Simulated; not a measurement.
# Ba2Co2S4, r2SCAN: a self-consistent calculation at fixed positions

Program: an electronic-structure code (development build), plane waves with its own PAW datasets. The cell matches entry 2010018 of the Crystallography Open Database, at 0.969 times its volume per atom. It carries a charge of -1 e.

## Input

Lengths are in Å, energies in eV and positions fractional. Keys for the starting density, mixing and convergence are left out.

```yaml
crystal:
  lattice:
    - [4.52582023, 0.0, 0.0]
    - [0.0, 8.84479671, 0.0]
    - [-0.03394613, 0.0, 4.52272252]
  atoms:
    - { symbol: Ba, position: [0.75, 0.1976, 0.75] }
    - { symbol: Ba, position: [0.25, 0.8024, 0.25] }
    - { symbol: Co, position: [0.75, 0.5938, 0.75] }
    - { symbol: Co, position: [0.25, 0.4062, 0.25] }
    - { symbol: S, position: [0.75, 0.849, 0.75] }
    - { symbol: S, position: [0.25, 0.151, 0.25] }
    - { symbol: S, position: [0.75, 0.5, 0.25] }
    - { symbol: S, position: [0.25, 0.5, 0.75] }
kpoints:
  mp_grid: { grid: [4, 2, 4], shift: [0.0, 0.0, 0.5] }
magnetization:
  spin_polarized: true
scf:
  occupations: { method: fermi_dirac }
hamiltonian:
  pseudopotentials: { kind: paw }
  xc: r2scan
total_charge: -1
basis:
  ecutwfc: 500
```

## Result

- Free energy: -25817.1088 eV per cell, -3227.1386 eV per atom (its zero depends on the PAW datasets)
- Energy extrapolated to zero smearing: -25817.0659 eV per cell
- Valence electrons: 79
- k-points at the start of the run: 16 (the crystal's symmetry wasn't imposed)
- Spin: collinear
- Total spin moment of the cell: about -3.7 μB

Electrons near each atom are the smooth valence density's integral over a sphere (radii in Å: Ba 1.40, Co 1.39, S 1.32). The spheres may overlap, only waves up to 11 Å⁻¹ are summed, and the values aren't ionic charges. The spin moments are the program's own, from other spheres that don't overlap.

| Atom | Electrons | Spin moment, μB |
|---|---|---|
| Ba 1 | 7.40 | -0.01 |
| Ba 2 | 7.40 | -0.01 |
| Co 3 | 16.72 | -1.65 |
| Co 4 | 16.72 | -1.65 |
| S 5 | 5.47 | -0.03 |
| S 6 | 5.47 | -0.03 |
| S 7 | 5.52 | -0.01 |
| S 8 | 5.52 | -0.01 |

Long-wave Fourier components of the smooth valence density, as the integral over the cell of the density times exp(-iG·r), in electrons:

| h k l | d, Å | Re | Im |
|---|---|---|---|
| 0 1 0 | 8.845 | -26.1 | 0.00 |
| 0 2 0 | 4.422 | 7.71 | 0.00 |
| 1 1 0 | 4.029 | -12.4 | 0.00 |
| 1 -1 0 | 4.029 | 12.4 | 0.00 |
| 0 1 1 | 4.027 | -12.4 | 0.00 |
| 0 1 -1 | 4.027 | 12.4 | 0.00 |
| 1 0 -1 | 3.211 | 33.7 | 0.00 |
| 1 0 1 | 3.187 | -33.5 | 0.00 |
| 1 2 0 | 3.163 | 22.9 | 0.00 |
| 1 -2 0 | 3.163 | -22.9 | 0.00 |
| 0 2 1 | 3.162 | 22.9 | 0.00 |
| 0 2 -1 | 3.162 | -22.9 | 0.00 |
| 1 1 -1 | 3.018 | -10.1 | 0.00 |
| 1 -1 -1 | 3.018 | -10.1 | 0.00 |

This state isn't known to be the ground state.
